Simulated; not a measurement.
# Ru2Ge2Nd, r2SCAN: a self-consistent calculation at fixed positions

Program: an electronic-structure code (development build), plane waves with its own PAW datasets. The cell is a slab in vacuum. It was generated, and needn't be a real material.

## Input

Lengths are in Å, energies in eV and positions fractional. Keys for the starting density, mixing and convergence are left out.

```yaml
crystal:
  lattice:
    - [6.147398, 0.0, 0.0]
    - [-2.890772, -5.175589, 0.0]
    - [0.0, 0.0, 18.50455891]
  atoms:
    - { symbol: Ru, position: [0.884449, 0.62392, 0.45934626] }
    - { symbol: Ru, position: [0.374973, 0.131773, 0.4594154] }
    - { symbol: Ge, position: [0.754318, 0.255985, 0.54065374] }
    - { symbol: Ge, position: [0.004476, 0.0103, 0.53814538] }
    - { symbol: Nd, position: [0.3757, 0.628597, 0.5404341] }
kpoints:
  mp_grid: { grid: [4, 4, 1], shift: [0.5, 0.5, 0.0] }
magnetization:
  spin_polarized: false
scf:
  occupations: { method: cold, width: 0.0509 }
hamiltonian:
  pseudopotentials: { kind: paw }
  xc: r2scan
efield:
  axis: 3
  dipole_correction: true
  amplitude: -0.081
basis:
  ecutwfc: 500
```

## Result

- Free energy: -27723.9829 eV per cell, -5544.7966 eV per atom (its zero depends on the PAW datasets)
- Energy extrapolated to zero smearing: -27723.9791 eV per cell
- Valence electrons: 74
- k-points at the start of the run: 8
- Spin: not polarised

Electrons near each atom are the smooth valence density's integral over a sphere (radii in Å: Ru 1.40, Ge 1.40, Nd 1.40). The spheres may overlap, only waves up to 11 Å⁻¹ are summed, and the values aren't ionic charges.

| Atom | Electrons |
|---|---|
| Ru 1 | 14.89 |
| Ru 2 | 14.87 |
| Ge 3 | 12.95 |
| Ge 4 | 12.94 |
| Nd 5 | 11.40 |

Long-wave Fourier components of the smooth valence density, as the integral over the cell of the density times exp(-iG·r), in electrons:

| h k l | d, Å | Re | Im |
|---|---|---|---|
| 0 0 1 | 18.505 | -70.6 | 2.21 |
| 0 0 2 | 9.252 | 61.0 | -4.07 |
| 0 0 3 | 6.168 | -47.3 | 5.40 |
| 1 0 0 | 5.367 | 5.76 | 4.00 |
| 1 -1 0 | 5.203 | -0.52 | -16.2 |
| 0 1 0 | 5.176 | 4.14 | -6.04 |
| 1 0 1 | 5.155 | -6.97 | -2.78 |
| 1 0 -1 | 5.155 | -4.20 | -4.92 |
| 1 -1 1 | 5.009 | -8.63 | 15.3 |
| 1 -1 -1 | 5.009 | 9.52 | 15.7 |
| 0 1 1 | 4.984 | -2.66 | 6.99 |
| 0 1 -1 | 4.984 | -5.41 | 4.62 |
| 1 0 2 | 4.643 | 7.71 | 1.37 |
| 1 0 -2 | 4.643 | 2.46 | 5.49 |

This state isn't known to be the ground state. Spin polarisation was switched off, and a magnetic state may lie much lower.
